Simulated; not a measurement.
# HgO, r2SCAN: a self-consistent calculation at fixed positions

Program: an electronic-structure code (development build), plane waves with its own PAW datasets. The cell is a known structure type with other elements put in, then strained and with its atoms displaced. It was generated, and needn't be a real material. It carries a charge of -1 e.

## Input

Lengths are in Å, energies in eV and positions fractional. Keys for the starting density, mixing and convergence are left out.

```yaml
crystal:
  lattice:
    - [0.002687, 2.41286, 2.430703]
    - [2.418377, 0.002, 2.431391]
    - [2.422633, 2.417803, -0.002256]
  atoms:
    - { symbol: Hg, position: [0.999393, 0.934395, 0.001242], spin: 0.5 }
    - { symbol: O, position: [0.45646, 0.567441, 0.424872], spin: 0.5 }
kpoints:
  mp_grid: { grid: [6, 6, 6], shift: [0.5, 0.0, 0.5] }
magnetization:
  spin_polarized: true
scf:
  occupations: { method: fermi_dirac, width: 0.0355 }
hamiltonian:
  pseudopotentials: { kind: paw }
  xc: r2scan
basis:
  ecutwfc: 500
total_charge: -1.0
```

## Result

- Free energy: -14378.6283 eV per cell, -7189.3141 eV per atom (its zero depends on the PAW datasets)
- Energy extrapolated to zero smearing: -14378.6262 eV per cell
- Valence electrons: 27
- k-points at the start of the run: 108
- Spin: collinear, with every site's spin moment under 0.01 μB

Electrons near each atom are the smooth valence density's integral over a sphere (radii in Å: Hg 1.40, O 0.95). The spheres may overlap, only waves up to 11 Å⁻¹ are summed, and the values aren't ionic charges.

| Atom | Electrons |
|---|---|
| Hg 1 | 19.03 |
| O 2 | 5.77 |

Long-wave Fourier components of the smooth valence density, as the integral over the cell of the density times exp(-iG·r), in electrons:

| h k l | d, Å | Re | Im |
|---|---|---|---|
| 0 0 1 | 2.801 | 7.98 | -2.00 |
| 1 1 1 | 2.797 | 6.75 | 3.32 |
| 0 1 0 | 2.794 | 6.93 | 6.42 |
| 1 0 0 | 2.793 | 7.65 | -1.09 |
| 1 1 0 | 2.432 | 13.2 | 3.56 |
| 0 1 1 | 2.419 | 13.2 | 4.20 |
| 1 0 1 | 2.414 | 13.0 | 2.57 |
| 1 0 -1 | 1.716 | 8.27 | -0.40 |
| 1 2 1 | 1.715 | 6.40 | 4.09 |
| 0 1 -1 | 1.714 | 6.89 | 0.57 |
| 2 1 1 | 1.712 | 7.39 | 3.70 |
| 1 1 2 | 1.711 | 7.10 | 3.99 |
| 1 -1 0 | 1.706 | 7.19 | -0.82 |
| 1 1 -1 | 1.466 | 2.32 | 2.69 |

This state isn't known to be the ground state.
